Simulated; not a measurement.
# Er2Cl2O4H4, r2SCAN: a self-consistent calculation at fixed positions

Program: an electronic-structure code (development build), plane waves with its own PAW datasets. The cell is disordered. It was generated, and needn't be a real material.

## Input

Lengths are in Å, energies in eV and positions fractional. Keys for the starting density, mixing and convergence are left out.

```yaml
crystal:
  lattice:
    - [4.9573, 0.401683, 0.726455]
    - [-0.402922, 5.274988, 0.472798]
    - [-0.403342, 0.415558, 5.523924]
  atoms:
    - { symbol: Er, position: [0.171313, 0.863096, 0.421729] }
    - { symbol: Er, position: [0.589261, 0.631032, 0.900191] }
    - { symbol: Cl, position: [0.03667, 0.269304, 0.002158] }
    - { symbol: Cl, position: [0.673865, 0.106754, 0.570051] }
    - { symbol: O, position: [0.64143, 0.024628, 0.151506] }
    - { symbol: O, position: [0.889533, 0.469385, 0.281668] }
    - { symbol: H, position: [0.24339, 0.012746, 0.839454] }
    - { symbol: H, position: [0.646538, 0.450429, 0.522245] }
    - { symbol: O, position: [0.457853, 0.288742, 0.289904] }
    - { symbol: O, position: [0.677259, 0.729157, 0.37518] }
    - { symbol: H, position: [0.892207, 0.349531, 0.692609] }
    - { symbol: H, position: [0.119151, 0.783252, 0.990727] }
kpoints:
  mp_grid: { grid: [4, 4, 4], shift: [0.0, 0.5, 0.5] }
magnetization:
  spin_polarized: false
scf:
  occupations: { method: fermi_dirac }
  lower_state_search: standard
hamiltonian:
  pseudopotentials: { kind: paw }
  xc: r2scan
basis:
  ecutwfc: 500
```

## Result

- Free energy: -28686.4368 eV per cell, -2390.5364 eV per atom (its zero depends on the PAW datasets)
- Energy extrapolated to zero smearing: -28686.0313 eV per cell
- Valence electrons: 86
- k-points at the start of the run: 32
- Spin: not polarised

Electrons near each atom are the smooth valence density's integral over a sphere (radii in Å: Er 1.40, Cl 1.28, O 0.95, H 0.66). The spheres may overlap, only waves up to 11 Å⁻¹ are summed, and the values aren't ionic charges.

| Atom | Electrons |
|---|---|
| Er 1 | 19.79 |
| Er 2 | 19.82 |
| Cl 3 | 6.20 |
| Cl 4 | 6.32 |
| O 5 | 5.40 |
| O 6 | 5.44 |
| H 7 | 0.50 |
| H 8 | 0.51 |
| O 9 | 5.44 |
| O 10 | 5.47 |
| H 11 | 0.51 |
| H 12 | 0.56 |

Long-wave Fourier components of the smooth valence density, as the integral over the cell of the density times exp(-iG·r), in electrons:

| h k l | d, Å | Re | Im |
|---|---|---|---|
| 0 0 1 | 5.459 | -3.64 | -13.0 |
| 0 1 0 | 5.236 | 0.98 | 16.7 |
| 1 0 0 | 5.011 | -10.1 | 8.03 |
| 0 1 1 | 4.141 | -19.4 | -12.4 |
| 1 0 1 | 3.840 | -16.7 | 5.02 |
| 1 1 0 | 3.628 | 9.45 | -17.8 |
| 1 -1 0 | 3.612 | 4.66 | -8.34 |
| 1 0 -1 | 3.559 | -5.54 | 19.2 |
| 0 1 -1 | 3.497 | -13.4 | 2.82 |
| 1 1 1 | 3.293 | -1.56 | -9.39 |
| 1 -1 -1 | 3.100 | 26.0 | 8.85 |
| 1 -1 1 | 2.932 | 2.91 | 28.6 |
| 1 1 -1 | 2.808 | -18.2 | -12.5 |
| 0 0 2 | 2.729 | 8.46 | 25.9 |

This state isn't known to be the ground state. Spin polarisation was switched off, and a magnetic state may lie much lower.
